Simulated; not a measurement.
# B2Sn5Rh6, PBE: a self-consistent calculation at fixed positions

Program: an electronic-structure code (development build), plane waves with its own PAW datasets. The cell is a slab in vacuum. It was generated, and needn't be a real material.

## Input

Lengths are in Å, energies in eV and positions fractional. Keys for the starting density, mixing and convergence are left out.

```yaml
crystal:
  lattice:
    - [5.669047, 0.0, 0.0]
    - [-0.164728, 6.509169, 0.0]
    - [0.0, 0.0, 17.489539]
  atoms:
    - { symbol: B, position: [0.483923, 0.435881, 0.277014] }
    - { symbol: Sn, position: [0.98027, 0.217202, 0.149774] }
    - { symbol: Sn, position: [0.993927, 0.722847, 0.090444] }
    - { symbol: Sn, position: [0.016191, 0.835421, 0.284148] }
    - { symbol: B, position: [0.979683, 0.431382, 0.26541] }
    - { symbol: Sn, position: [0.533835, 0.44447, 0.070763] }
    - { symbol: Sn, position: [0.511014, 0.985974, 0.173906] }
    - { symbol: Rh, position: [0.289932, 0.591948, 0.184739] }
    - { symbol: Rh, position: [0.756295, 0.149656, 0.285005] }
    - { symbol: Rh, position: [0.281617, 0.066327, 0.046831] }
    - { symbol: Rh, position: [0.74782, 0.550536, 0.199986] }
    - { symbol: Rh, position: [0.212967, 0.227613, 0.28623] }
    - { symbol: Rh, position: [0.783716, 0.036359, 0.038651] }
kpoints:
  mp_grid: { grid: [3, 3, 1], shift: [0.0, 0.5, 0.0] }
magnetization:
  spin_polarized: false
scf:
  occupations: { method: fermi_dirac }
  lower_state_search: "off"
hamiltonian:
  pseudopotentials: { kind: paw }
  xc: pbe
basis:
  ecutwfc: 420
```

## Result

- Free energy: -68846.5721 eV per cell, -5295.8902 eV per atom (its zero depends on the PAW datasets)
- Energy extrapolated to zero smearing: -68846.4492 eV per cell
- Valence electrons: 178
- k-points at the start of the run: 5
- Spin: not polarised

Electrons near each atom are the smooth valence density's integral over a sphere (radii in Å: B 1.15, Sn 1.40, Rh 1.40). The spheres may overlap, only waves up to 11 Å⁻¹ are summed, and the values aren't ionic charges.

| Atom | Electrons |
|---|---|
| B 1 | 2.70 |
| Sn 2 | 12.45 |
| Sn 3 | 12.40 |
| Sn 4 | 12.26 |
| B 5 | 3.20 |
| Sn 6 | 12.23 |
| Sn 7 | 12.27 |
| Rh 8 | 16.47 |
| Rh 9 | 16.37 |
| Rh 10 | 16.13 |
| Rh 11 | 16.77 |
| Rh 12 | 16.57 |
| Rh 13 | 16.20 |

Long-wave Fourier components of the smooth valence density, as its integral over the cell times exp(-iG·r), in electrons:

| h k l | d, Å | Re | Im |
|---|---|---|---|
| 0 0 1 | 17.489 | 71.3 | -129 |
| 0 0 2 | 8.745 | -40.0 | -61.5 |
| 0 1 0 | 6.509 | 15.5 | -18.7 |
| 0 1 1 | 6.100 | -2.91 | -1.74 |
| 0 1 -1 | 6.100 | 22.9 | 0.80 |
| 0 0 3 | 5.830 | 0.18 | 4.12 |
| 1 0 0 | 5.667 | 12.1 | 4.83 |
| 1 0 1 | 5.391 | -0.81 | -8.67 |
| 1 0 -1 | 5.391 | -6.09 | 14.8 |
| 0 1 2 | 5.221 | 26.0 | 11.9 |
| 0 1 -2 | 5.221 | 8.53 | -2.66 |
| 1 0 2 | 4.756 | -8.02 | 5.57 |
| 1 0 -2 | 4.756 | -11.3 | -5.78 |
| 0 0 4 | 4.372 | 22.3 | -30.8 |

This state isn't known to be the ground state.
